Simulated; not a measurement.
# Ge4Ca2Be4, r2SCAN: a self-consistent calculation at fixed positions

Program: an electronic-structure code (development build), plane waves with its own PAW datasets. The cell is a known structure type with other elements put in, at an estimated volume, with no exact symmetry. It was generated, and needn't be a real material.

## Input

Lengths are in Å, energies in eV and positions fractional. Keys for the starting density, mixing and convergence are left out.

```yaml
crystal:
  lattice:
    - [3.95241164, 0.01563997, -0.00661587]
    - [0.01563997, 3.94155419, -0.02373292]
    - [-0.01632461, -0.05856381, 9.77902798]
  atoms:
    - { symbol: Ge, position: [0.277408, 0.266701, 0.354531] }
    - { symbol: Ge, position: [0.750266, 0.749438, 0.639319] }
    - { symbol: Ca, position: [0.252901, 0.291446, 0.730258] }
    - { symbol: Ca, position: [0.742302, 0.747261, 0.238711] }
    - { symbol: Be, position: [0.230053, 0.251284, 0.113238] }
    - { symbol: Be, position: [0.757722, 0.756142, 0.884214] }
    - { symbol: Ge, position: [0.76618, 0.205279, 0.009837] }
    - { symbol: Ge, position: [0.273474, 0.727907, 0.00729] }
    - { symbol: Be, position: [0.740186, 0.26234, 0.52203] }
    - { symbol: Be, position: [0.250206, 0.757715, 0.487434] }
kpoints:
  mp_grid: { grid: [5, 5, 2], shift: [0.5, 0.0, 0.5] }
magnetization:
  spin_polarized: false
scf:
  occupations: { method: fermi_dirac }
  lower_state_search: "off"
hamiltonian:
  pseudopotentials: { kind: paw }
  xc: r2scan
basis:
  ecutwfc: 500
```

## Result

- Free energy: -21230.0862 eV per cell, -2123.0086 eV per atom (its zero depends on the PAW datasets)
- Energy extrapolated to zero smearing: -21230.0631 eV per cell
- Valence electrons: 84
- k-points at the start of the run: 25
- Spin: not polarised

Electrons near each atom are the smooth valence density's integral over a sphere (radii in Å: Ge 1.40, Ca 1.40, Be 1.31). The spheres may overlap, only waves up to 11 Å⁻¹ are summed, and the values aren't ionic charges.

| Atom | Electrons |
|---|---|
| Ge 1 | 13.18 |
| Ge 2 | 13.31 |
| Ca 3 | 8.57 |
| Ca 4 | 8.57 |
| Be 5 | 2.44 |
| Be 6 | 2.19 |
| Ge 7 | 13.34 |
| Ge 8 | 13.31 |
| Be 9 | 1.89 |
| Be 10 | 1.85 |

Long-wave Fourier components of the smooth valence density, as its integral over the cell times exp(-iG·r), in electrons:

| h k l | d, Å | Re | Im |
|---|---|---|---|
| 0 0 1 | 9.778 | 8.62 | -1.70 |
| 0 0 2 | 4.889 | 6.20 | -5.91 |
| 1 0 0 | 3.952 | -2.74 | 0.23 |
| 0 1 0 | 3.941 | -1.57 | 0.61 |
| 0 1 -1 | 3.671 | 7.74 | 1.99 |
| 1 0 -1 | 3.668 | 5.85 | -0.74 |
| 1 0 1 | 3.660 | -4.23 | 2.53 |
| 0 1 1 | 3.640 | -2.81 | 0.39 |
| 0 0 3 | 3.260 | 37.1 | -1.81 |
| 0 1 -2 | 3.087 | -13.7 | 1.46 |
| 1 0 -2 | 3.079 | -17.5 | 2.20 |
| 1 0 2 | 3.069 | 18.2 | -1.07 |
| 0 1 2 | 3.051 | 19.9 | -0.01 |
| 1 1 0 | 2.802 | -10.1 | 5.19 |

This state isn't known to be the ground state.
